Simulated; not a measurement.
# HfP, a composed functional: a self-consistent calculation at fixed positions

Program: an electronic-structure code (development build), plane waves with its own PAW datasets. The cell is a known structure type with other elements put in, at an estimated volume. It was generated, and needn't be a real material.

## Input

Lengths are in Å, energies in eV and positions fractional. Keys for the starting density, mixing and convergence are left out.

```yaml
crystal:
  lattice:
    - [0.0, 2.492139, 2.492139]
    - [2.492139, 0.0, 2.492139]
    - [2.492139, 2.492139, 0.0]
  atoms:
    - { symbol: Hf, position: [0.0, 0.0, 0.0] }
    - { symbol: P, position: [0.5, 0.5, 0.5] }
kpoints:
  mp_grid: { grid: [6, 6, 6], shift: [0.0, 0.0, 0.0] }
magnetization:
  spin_polarized: false
scf:
  occupations: { method: fermi_dirac, width: 0.1329 }
  lower_state_search: "off"
hamiltonian:
  pseudopotentials: { kind: paw }
  xc: { exchange: r2scan, correlation: pbesol }
basis:
  ecutwfc: 500
```

## Result

- Free energy: -16509.2294 eV per cell, -8254.6147 eV per atom (its zero depends on the PAW datasets)
- Energy extrapolated to zero smearing: -16509.2023 eV per cell
- Valence electrons: 31
- k-points at the start of the run: 16
- Spin: not polarised

Electrons near each atom are the smooth valence density's integral over a sphere (radii in Å: Hf 1.40, P 1.39). The spheres may overlap, only waves up to 11 Å⁻¹ are summed, and the values aren't ionic charges.

| Atom | Electrons |
|---|---|
| Hf 1 | 24.39 |
| P 2 | 5.39 |

Long-wave Fourier components of the smooth valence density, as the integral over the cell of the density times exp(-iG·r), in electrons:

| h k l | d, Å | Re | Im |
|---|---|---|---|
| 0 0 1 | 2.878 | 15.2 | 0.00 |
| 0 1 0 | 2.878 | 15.2 | 0.00 |
| 1 0 0 | 2.878 | 15.2 | 0.00 |
| 1 1 1 | 2.878 | 15.2 | 0.00 |
| 0 1 1 | 2.492 | 16.3 | 0.00 |
| 1 0 1 | 2.492 | 16.3 | 0.00 |
| 1 1 0 | 2.492 | 16.3 | 0.00 |
| 0 1 -1 | 1.762 | 10.3 | 0.00 |
| 1 0 -1 | 1.762 | 10.3 | 0.00 |
| 1 1 2 | 1.762 | 10.3 | 0.00 |
| 1 2 1 | 1.762 | 10.3 | 0.00 |
| 1 -1 0 | 1.762 | 10.3 | 0.00 |
| 2 1 1 | 1.762 | 10.3 | 0.00 |
| 0 1 2 | 1.503 | 8.12 | 0.00 |

This state isn't known to be the ground state.
